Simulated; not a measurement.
# Ru4Ge3Lu4, a composed functional: a self-consistent calculation at fixed positions

Program: an electronic-structure code (development build), plane waves with its own PAW datasets. The cell is a crystal's, with a point defect. It was generated, and needn't be a real material.

## Input

Lengths are in Å, energies in eV and positions fractional. Keys for the starting density, mixing and convergence are left out.

```yaml
crystal:
  lattice:
    - [6.927397, 0.162084, -0.090585]
    - [0.100468, 4.259486, 0.151052]
    - [-0.096307, 0.259083, 7.298635]
  atoms:
    - { symbol: Ru, position: [0.153516, 0.254623, 0.543468] }
    - { symbol: Ru, position: [0.360672, 0.761414, 0.036511] }
    - { symbol: Ru, position: [0.617798, 0.194827, 0.920272] }
    - { symbol: Ru, position: [0.815098, 0.674044, 0.441565] }
    - { symbol: Ge, position: [0.808782, 0.212166, 0.584687] }
    - { symbol: Ge, position: [0.69337, 0.751494, 0.094004] }
    - { symbol: Ge, position: [0.212972, 0.738567, 0.406581] }
    - { symbol: Lu, position: [0.495255, 0.203992, 0.348773] }
    - { symbol: Lu, position: [0.017208, 0.815787, 0.795504] }
    - { symbol: Lu, position: [0.010085, 0.273672, 0.190269] }
    - { symbol: Lu, position: [0.508834, 0.721213, 0.708546] }
kpoints:
  mp_grid: { grid: [3, 4, 3], shift: [0.5, 0.0, 0.5] }
magnetization:
  spin_polarized: false
scf:
  occupations: { method: fermi_dirac }
  lower_state_search: "off"
hamiltonian:
  pseudopotentials: { kind: paw }
  xc: { exchange: b88, correlation: pbe }
basis:
  ecutwfc: 420
```

## Result

- Free energy: -95566.6681 eV per cell, -8687.8789 eV per atom (its zero depends on the PAW datasets)
- Energy extrapolated to zero smearing: -95566.5182 eV per cell
- Valence electrons: 206
- k-points at the start of the run: 19
- Spin: not polarised

Electrons near each atom are the smooth valence density's integral over a sphere (radii in Å: Ru 1.40, Ge 1.40, Lu 1.40). The spheres may overlap, only waves up to 11 Å⁻¹ are summed, and the values aren't ionic charges.

| Atom | Electrons |
|---|---|
| Ru 1 | 15.48 |
| Ru 2 | 15.15 |
| Ru 3 | 15.25 |
| Ru 4 | 15.46 |
| Ge 5 | 13.75 |
| Ge 6 | 13.50 |
| Ge 7 | 13.38 |
| Lu 8 | 22.97 |
| Lu 9 | 23.00 |
| Lu 10 | 22.89 |
| Lu 11 | 23.13 |

Long-wave Fourier components of the smooth valence density, as its integral over the cell times exp(-iG·r), in electrons:

| h k l | d, Å | Re | Im |
|---|---|---|---|
| 0 0 1 | 7.283 | -16.3 | -1.20 |
| 1 0 0 | 6.920 | -3.06 | 8.24 |
| 1 0 -1 | 5.090 | -1.08 | 7.75 |
| 1 0 1 | 4.946 | -12.8 | 3.02 |
| 0 1 0 | 4.248 | 8.27 | 10.0 |
| 0 1 1 | 3.790 | -29.1 | 23.8 |
| 1 1 0 | 3.701 | 4.26 | -9.24 |
| 0 0 2 | 3.641 | -4.78 | 2.78 |
| 0 1 -1 | 3.560 | 41.9 | 8.43 |
| 1 -1 0 | 3.544 | -8.44 | 8.39 |
| 2 0 0 | 3.460 | 36.0 | -14.0 |
| 1 1 1 | 3.364 | 3.65 | 22.0 |
| 1 -1 -1 | 3.285 | -4.08 | 2.09 |
| 1 0 -2 | 3.261 | -14.7 | 14.8 |

This state isn't known to be the ground state.
